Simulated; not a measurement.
# Fe2O6Bi2, r2SCAN: a self-consistent calculation at fixed positions

Program: an electronic-structure code (development build), plane waves with its own PAW datasets. The cell matches entry 1531017 of the Crystallography Open Database, at 0.962 times its volume per atom.

## Input

Lengths are in Å, energies in eV and positions fractional. Keys for the starting density, mixing and convergence are left out.

```yaml
crystal:
  lattice:
    - [3.9280682, 3.90073669, 0.0]
    - [3.87360259, -3.90073669, 0.0]
    - [0.02723281, 0.02704527, 3.90064785]
  atoms:
    - { symbol: Fe, position: [0.0, 0.5, 0.5], spin: 4.0 }
    - { symbol: Fe, position: [0.5, 0.0, 0.5], spin: -4.0 }
    - { symbol: O, position: [0.25, 0.75, 0.5], spin: 0.0 }
    - { symbol: O, position: [0.75, 0.25, 0.5], spin: 0.0 }
    - { symbol: O, position: [0.25, 0.25, 0.5], spin: 0.0 }
    - { symbol: O, position: [0.75, 0.75, 0.5], spin: 0.0 }
    - { symbol: O, position: [0.0, 0.5, 0.0], spin: 0.0 }
    - { symbol: O, position: [0.5, 0.0, 0.0], spin: 0.0 }
    - { symbol: Bi, position: [0.0, 0.0, 0.0], spin: 0.0 }
    - { symbol: Bi, position: [0.5, 0.5, 0.0], spin: 0.0 }
kpoints:
  mp_grid: { grid: [3, 4, 5], shift: [0.5, 0.5, 0.5] }
magnetization:
  spin_polarized: true
scf:
  occupations: { method: fermi_dirac }
hamiltonian:
  pseudopotentials: { kind: paw }
  xc: r2scan
basis:
  ecutwfc: 500
```

## Result

- Free energy: -37202.2075 eV per cell, -3720.2207 eV per atom (its zero depends on the PAW datasets)
- Energy extrapolated to zero smearing: -37202.1878 eV per cell
- Valence electrons: 98
- k-points at the start of the run: 16
- Spin: collinear
- Total spin moment of the cell: about 0.0 μB

Electrons near each atom are the smooth valence density's integral over a sphere (radii in Å: Fe 1.40, O 0.95, Bi 1.40). The spheres may overlap, only waves up to 11 Å⁻¹ are summed, and the values aren't ionic charges. The spin moments are the program's own, from other spheres that don't overlap.

| Atom | Electrons | Spin moment, μB |
|---|---|---|
| Fe 1 | 16.38 | 3.78 |
| Fe 2 | 16.38 | -3.78 |
| O 3 | 5.71 | 0.00 |
| O 4 | 5.71 | 0.00 |
| O 5 | 5.71 | 0.00 |
| O 6 | 5.71 | 0.00 |
| O 7 | 5.71 | 0.17 |
| O 8 | 5.71 | -0.17 |
| Bi 9 | 12.33 | 0.00 |
| Bi 10 | 12.33 | 0.00 |

Long-wave Fourier components of the smooth valence density, as the integral over the cell of the density times exp(-iG·r), in electrons:

| h k l | d, Å | Re | Im |
|---|---|---|---|
| 0 0 1 | 3.901 | -16.1 | 0.00 |
| 1 1 0 | 3.901 | -16.1 | 0.00 |
| 1 -1 0 | 3.901 | -16.1 | 0.00 |
| 1 1 1 | 2.768 | 27.1 | 0.00 |
| 1 -1 1 | 2.768 | 27.1 | 0.00 |
| 2 0 0 | 2.768 | 27.1 | 0.00 |
| 1 1 -1 | 2.749 | 26.9 | 0.00 |
| 1 -1 -1 | 2.749 | 26.9 | 0.00 |
| 0 2 0 | 2.749 | 26.9 | 0.00 |
| 2 0 1 | 2.268 | 13.7 | 0.00 |
| 0 2 1 | 2.247 | 13.5 | 0.00 |
| 0 2 -1 | 2.247 | 13.5 | 0.00 |
| 2 0 -1 | 2.247 | 13.5 | 0.00 |
| 0 0 2 | 1.950 | 42.4 | 0.00 |

This state isn't known to be the ground state.
